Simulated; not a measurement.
# B12P11, PBE: a self-consistent calculation at fixed positions

Program: an electronic-structure code (development build), plane waves with its own PAW datasets. The cell is a crystal's, with a point defect. It was generated, and needn't be a real material.

## Input

Lengths are in Å, energies in eV and positions fractional. Keys for the starting density, mixing and convergence are left out.

```yaml
crystal:
  lattice:
    - [0.0, 4.572014, 4.572014]
    - [4.572014, 0.0, 4.572014]
    - [6.858021, 6.858021, 0.0]
  atoms:
    - { symbol: B, position: [0.0, 0.0, 0.0] }
    - { symbol: B, position: [0.0, 0.0, 0.333333333] }
    - { symbol: B, position: [0.0, 0.0, 0.666666667] }
    - { symbol: B, position: [0.0, 0.5, 0.0] }
    - { symbol: B, position: [0.0, 0.5, 0.333333333] }
    - { symbol: B, position: [0.004836654, 0.498387782, 0.665591855], spin: 0.25 }
    - { symbol: B, position: [0.5, 0.0, 0.0] }
    - { symbol: B, position: [0.5, 0.0, 0.333333333] }
    - { symbol: B, position: [0.498387782, 0.004836654, 0.665591855], spin: 0.25 }
    - { symbol: B, position: [0.498387782, 0.498387782, 0.003224436], spin: 0.25 }
    - { symbol: B, position: [0.5, 0.5, 0.333333333] }
    - { symbol: B, position: [0.498387782, 0.498387782, 0.665591855], spin: 0.25 }
    - { symbol: P, position: [0.125, 0.125, 0.083333333] }
    - { symbol: P, position: [0.125, 0.125, 0.416666667] }
    - { symbol: P, position: [0.125, 0.125, 0.75] }
    - { symbol: P, position: [0.125, 0.625, 0.083333333] }
    - { symbol: P, position: [0.125, 0.625, 0.416666667] }
    - { symbol: P, position: [0.125, 0.625, 0.75] }
    - { symbol: P, position: [0.625, 0.125, 0.083333333] }
    - { symbol: P, position: [0.625, 0.125, 0.416666667] }
    - { symbol: P, position: [0.625, 0.125, 0.75] }
    - { symbol: P, position: [0.625, 0.625, 0.083333333] }
    - { symbol: P, position: [0.625, 0.625, 0.416666667] }
kpoints:
  mp_grid: { grid: [4, 4, 3], shift: [0.0, 0.0, 0.0] }
magnetization:
  spin_polarized: true
scf:
  occupations: { method: fermi_dirac }
hamiltonian:
  pseudopotentials: { kind: paw }
  xc: pbe
basis:
  ecutwfc: 420
```

## Result

- Free energy: -10188.0819 eV per cell, -442.9601 eV per atom (its zero depends on the PAW datasets)
- Energy extrapolated to zero smearing: -10188.0470 eV per cell
- Valence electrons: 91
- k-points at the start of the run: 17
- Spin: collinear, with every site's spin moment under 0.01 μB

Electrons near each atom are the smooth valence density's integral over a sphere (radii in Å: B 1.15, P 1.39). The spheres may overlap, only waves up to 11 Å⁻¹ are summed, and the values aren't ionic charges.

| Atom | Electrons |
|---|---|
| B 1 | 3.23 |
| B 2 | 3.23 |
| B 3 | 3.23 |
| B 4 | 3.23 |
| B 5 | 3.23 |
| B 6 | 2.91 |
| B 7 | 3.23 |
| B 8 | 3.23 |
| B 9 | 2.91 |
| B 10 | 2.90 |
| B 11 | 3.22 |
| B 12 | 2.91 |
| P 13 | 5.14 |
| P 14 | 5.14 |
| P 15 | 5.14 |
| P 16 | 5.14 |
| P 17 | 5.14 |
| P 18 | 5.14 |
| P 19 | 5.14 |
| P 20 | 5.14 |
| P 21 | 5.14 |
| P 22 | 5.14 |
| P 23 | 5.14 |

Long-wave Fourier components of the smooth valence density, as its integral over the cell times exp(-iG·r), in electrons:

| h k l | d, Å | Re | Im |
|---|---|---|---|
| 0 0 1 | 7.919 | -0.03 | -4.32 |
| 1 1 1 | 5.600 | -3.80 | -0.05 |
| 0 1 0 | 5.279 | 2.55 | -2.64 |
| 0 1 1 | 5.279 | 2.61 | 2.59 |
| 1 0 0 | 5.279 | 2.55 | -2.64 |
| 1 0 1 | 5.279 | 2.61 | 2.59 |
| 1 1 0 | 4.572 | 0.00 | 3.33 |
| 1 1 2 | 4.572 | 0.05 | -3.27 |
| 0 0 2 | 3.959 | 2.79 | -0.02 |
| 0 1 2 | 3.841 | -1.96 | 1.95 |
| 0 1 -1 | 3.841 | -1.89 | -1.87 |
| 1 0 2 | 3.841 | -1.96 | 1.95 |
| 1 0 -1 | 3.841 | -1.89 | -1.87 |
| 1 1 3 | 3.233 | 1.98 | 0.01 |

This state isn't known to be the ground state.
